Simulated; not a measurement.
# OsF, a composed functional: a self-consistent calculation at fixed positions

Program: an electronic-structure code (development build), plane waves with its own PAW datasets. The cell is a known structure type with other elements put in, at an estimated volume. It was generated, and needn't be a real material.

## Input

Lengths are in Å, energies in eV and positions fractional. Keys for the starting density, mixing and convergence are left out.

```yaml
crystal:
  lattice:
    - [3.0568, 0.0, 0.0]
    - [0.0, 3.0568, 0.0]
    - [0.0, 0.0, 5.298453]
  atoms:
    - { symbol: Os, position: [0.0, 0.0, 0.0], spin: 2.0 }
    - { symbol: F, position: [0.5, 0.5, 0.5], spin: 0.0 }
kpoints:
  mp_grid: { grid: [4, 4, 2], shift: [0, 0, 0] }
magnetization:
  spin_polarized: true
scf:
  occupations: { method: fermi_dirac }
hamiltonian:
  pseudopotentials: { kind: paw }
  xc: { exchange: pbe, correlation: pbe, exx: { coeff: 0.14 } }
basis:
  ecutwfc: 420
```

## Result

The hybrid ran on the mesh above. Its free energy and density were then corrected to a 6×6×4 mesh, by adding the change that a PBE run showed between the two meshes.

- Free energy: -12185.1073 eV per cell, -6092.5537 eV per atom (its zero depends on the PAW datasets)
- Valence electrons: 23
- k-points at the start of the run: 12
- Spin: collinear
- Total spin moment of the cell: about 3.7 μB

Electrons near each atom are the smooth valence density's integral over a sphere (radii in Å: Os 1.40, F 0.96). The spheres may overlap, only waves up to 11 Å⁻¹ are summed, and the values aren't ionic charges. The spin moments are the program's own, from other spheres that don't overlap.

| Atom | Electrons | Spin moment, μB |
|---|---|---|
| Os 1 | 13.93 | 3.25 |
| F 2 | 6.50 | 0.41 |

Long-wave Fourier components of the smooth valence density, as its integral over the cell times exp(-iG·r), in electrons:

| h k l | d, Å | Re | Im |
|---|---|---|---|
| 0 0 1 | 5.298 | 6.22 | 0.00 |
| 0 1 0 | 3.057 | 3.44 | 0.00 |
| 1 0 0 | 3.057 | 3.44 | 0.00 |
| 0 0 2 | 2.649 | 13.3 | 0.00 |
| 0 1 1 | 2.648 | 12.8 | 0.00 |
| 0 1 -1 | 2.648 | 12.8 | 0.00 |
| 1 0 1 | 2.648 | 12.8 | 0.00 |
| 1 0 -1 | 2.648 | 12.8 | 0.00 |
| 1 1 0 | 2.162 | 9.99 | 0.00 |
| 1 -1 0 | 2.162 | 9.99 | 0.00 |
| 0 1 2 | 2.002 | 1.37 | 0.00 |
| 0 1 -2 | 2.002 | 1.37 | 0.00 |
| 1 0 2 | 2.002 | 1.37 | 0.00 |
| 1 0 -2 | 2.002 | 1.37 | 0.00 |

This state isn't known to be the ground state.
